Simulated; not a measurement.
# Nb6In2, revPBE with spin-orbit coupling: a self-consistent calculation at fixed positions

Program: an electronic-structure code (development build), plane waves with its own PAW datasets. The cell is strained, with displaced atoms. It was generated, and needn't be a real material.

## Input

Lengths are in Å, energies in eV and positions fractional. Keys for the starting density, mixing and convergence are left out.

```yaml
crystal:
  lattice:
    - [5.263974, 0.047412, -0.041285]
    - [0.047412, 5.239974, -0.013792]
    - [-0.041285, -0.013792, 5.269807]
  atoms:
    - { symbol: Nb, position: [0.255178, 0.006859, 0.468447], spin: 1, spin_axis: [-0.00783, -0.00262, 0.99997] }
    - { symbol: Nb, position: [0.524133, 0.764088, 0.988898], spin: 1, spin_axis: [-0.00783, -0.00262, 0.99997] }
    - { symbol: Nb, position: [0.750225, 0.016677, 0.493586], spin: 1, spin_axis: [-0.00783, -0.00262, 0.99997] }
    - { symbol: Nb, position: [0.493924, 0.253383, 0.016228], spin: 1, spin_axis: [-0.00783, -0.00262, 0.99997] }
    - { symbol: Nb, position: [0.01594, 0.518588, 0.767725], spin: 1, spin_axis: [-0.00783, -0.00262, 0.99997] }
    - { symbol: Nb, position: [0.087519, 0.507633, 0.232526], spin: 1, spin_axis: [-0.00783, -0.00262, 0.99997] }
    - { symbol: In, position: [0.947663, 0.017067, 0.033459] }
    - { symbol: In, position: [0.493544, 0.443332, 0.509862] }
kpoints:
  mp_grid: { grid: [4, 4, 4], shift: [0.5, 0.0, 0.0] }
magnetization:
  noncollinear: true
  spin_orbit: true
scf:
  occupations: { method: cold, width: 0.0751 }
hamiltonian:
  pseudopotentials: { kind: paw_fr }
  xc: revpbe
basis:
  ecutwfc: 420
```

## Result

- Free energy: -38557.4216 eV per cell, -4819.6777 eV per atom (its zero depends on the PAW datasets)
- Energy extrapolated to zero smearing: -38557.4223 eV per cell
- Valence electrons: 104
- k-points at the start of the run: 64
- Spin: spinor wavefunctions, with every site's spin moment under 0.01 μB

Electrons near each atom are the smooth valence density's integral over a sphere (radii in Å: Nb 1.40, In 1.40). The spheres may overlap, only waves up to 11 Å⁻¹ are summed, and the values aren't ionic charges.

| Atom | Electrons |
|---|---|
| Nb 1 | 11.54 |
| Nb 2 | 11.50 |
| Nb 3 | 11.55 |
| Nb 4 | 11.64 |
| Nb 5 | 11.44 |
| Nb 6 | 11.66 |
| In 7 | 12.01 |
| In 8 | 12.03 |

Long-wave Fourier components of the smooth valence density, as its integral over the cell times exp(-iG·r), in electrons:

| h k l | d, Å | Re | Im |
|---|---|---|---|
| 0 0 1 | 5.269 | 2.23 | -4.41 |
| 1 0 0 | 5.263 | -2.35 | -2.30 |
| 0 1 0 | 5.239 | 1.33 | -4.74 |
| 1 0 -1 | 3.753 | 7.00 | 4.24 |
| 1 1 0 | 3.747 | -0.08 | 12.3 |
| 0 1 -1 | 3.725 | 1.35 | 7.83 |
| 0 1 1 | 3.706 | -2.92 | -0.66 |
| 1 0 1 | 3.695 | -1.77 | 2.57 |
| 1 -1 0 | 3.680 | 1.13 | 4.83 |
| 1 1 -1 | 3.075 | -5.90 | 1.60 |
| 1 1 1 | 3.033 | -0.46 | -2.77 |
| 1 -1 -1 | 3.028 | -2.42 | 7.66 |
| 1 -1 1 | 3.007 | 1.54 | 3.97 |
| 0 0 2 | 2.635 | 24.0 | -1.18 |

This state isn't known to be the ground state.
